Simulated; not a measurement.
# F6FeNb, PBE: a self-consistent calculation at fixed positions

Program: an electronic-structure code (development build), plane waves with its own PAW datasets. The cell is a slab in vacuum. It was generated, and needn't be a real material.

## Input

Lengths are in Å, energies in eV and positions fractional. Keys for the starting density, mixing and convergence are left out.

```yaml
crystal:
  lattice:
    - [5.273926, 0.0, 0.0]
    - [-2.630288, 4.827396, 0.0]
    - [0.0, 0.0, 20.71151725]
  atoms:
    - { symbol: F, position: [0.267605, 0.195782, 0.45418708] }
    - { symbol: F, position: [0.573097, 0.039612, 0.53456179] }
    - { symbol: F, position: [0.782556, 0.244529, 0.41039968] }
    - { symbol: F, position: [0.023986, 0.573098, 0.50773808] }
    - { symbol: F, position: [0.706659, 0.682763, 0.43767475] }
    - { symbol: F, position: [0.514043, 0.511805, 0.55124181] }
    - { symbol: Fe, position: [0.353344, 0.737166, 0.58960032], spin: 4.0 }
    - { symbol: Nb, position: [0.655829, 0.384117, 0.48706291], spin: 1.0 }
kpoints:
  mp_grid: { grid: [4, 4, 1], shift: [0.0, 0.5, 0.0] }
magnetization:
  spin_polarized: true
scf:
  occupations: { method: cold, width: 0.021 }
hamiltonian:
  pseudopotentials: { kind: paw }
  xc: pbe
efield:
  axis: 3
  dipole_correction: true
  amplitude: -0.211
basis:
  ecutwfc: 420
```

## Result

- Free energy: -13883.1794 eV per cell, -1735.3974 eV per atom (its zero depends on the PAW datasets)
- Energy extrapolated to zero smearing: -13883.1795 eV per cell
- Valence electrons: 71
- k-points at the start of the run: 8
- Spin: collinear
- Total spin moment of the cell: about 4.2 μB

Electrons near each atom are the smooth valence density's integral over a sphere (radii in Å: F 0.96, Fe 1.40, Nb 1.40). The spheres may overlap, only waves up to 11 Å⁻¹ are summed, and the values aren't ionic charges. The spin moments are the program's own, from other spheres that don't overlap.

| Atom | Electrons | Spin moment, μB |
|---|---|---|
| F 1 | 6.69 | 0.00 |
| F 2 | 6.78 | 0.06 |
| F 3 | 6.63 | 0.01 |
| F 4 | 6.83 | 0.02 |
| F 5 | 6.71 | 0.00 |
| F 6 | 6.84 | 0.04 |
| Fe 7 | 15.25 | 2.95 |
| Nb 8 | 12.75 | 0.00 |

Long-wave Fourier components of the smooth valence density, as its integral over the cell times exp(-iG·r), in electrons:

| h k l | d, Å | Re | Im |
|---|---|---|---|
| 0 0 1 | 20.712 | -65.4 | 2.97 |
| 0 0 2 | 10.356 | 50.5 | -4.60 |
| 0 0 3 | 6.904 | -30.7 | 4.32 |
| 0 0 4 | 5.178 | 11.4 | -2.48 |
| 0 1 0 | 4.827 | -14.2 | 2.42 |
| 0 1 1 | 4.701 | 3.01 | -1.89 |
| 0 1 -1 | 4.701 | 24.2 | -0.46 |
| 1 0 0 | 4.631 | -20.1 | 5.31 |
| 1 -1 0 | 4.626 | -11.3 | -3.00 |
| 1 0 1 | 4.519 | 27.6 | -12.3 |
| 1 0 -1 | 4.519 | 8.84 | 1.04 |
| 1 -1 1 | 4.514 | 3.64 | -1.23 |
| 1 -1 -1 | 4.514 | 15.6 | 9.92 |
| 0 1 2 | 4.375 | 5.70 | -0.92 |

This state isn't known to be the ground state.
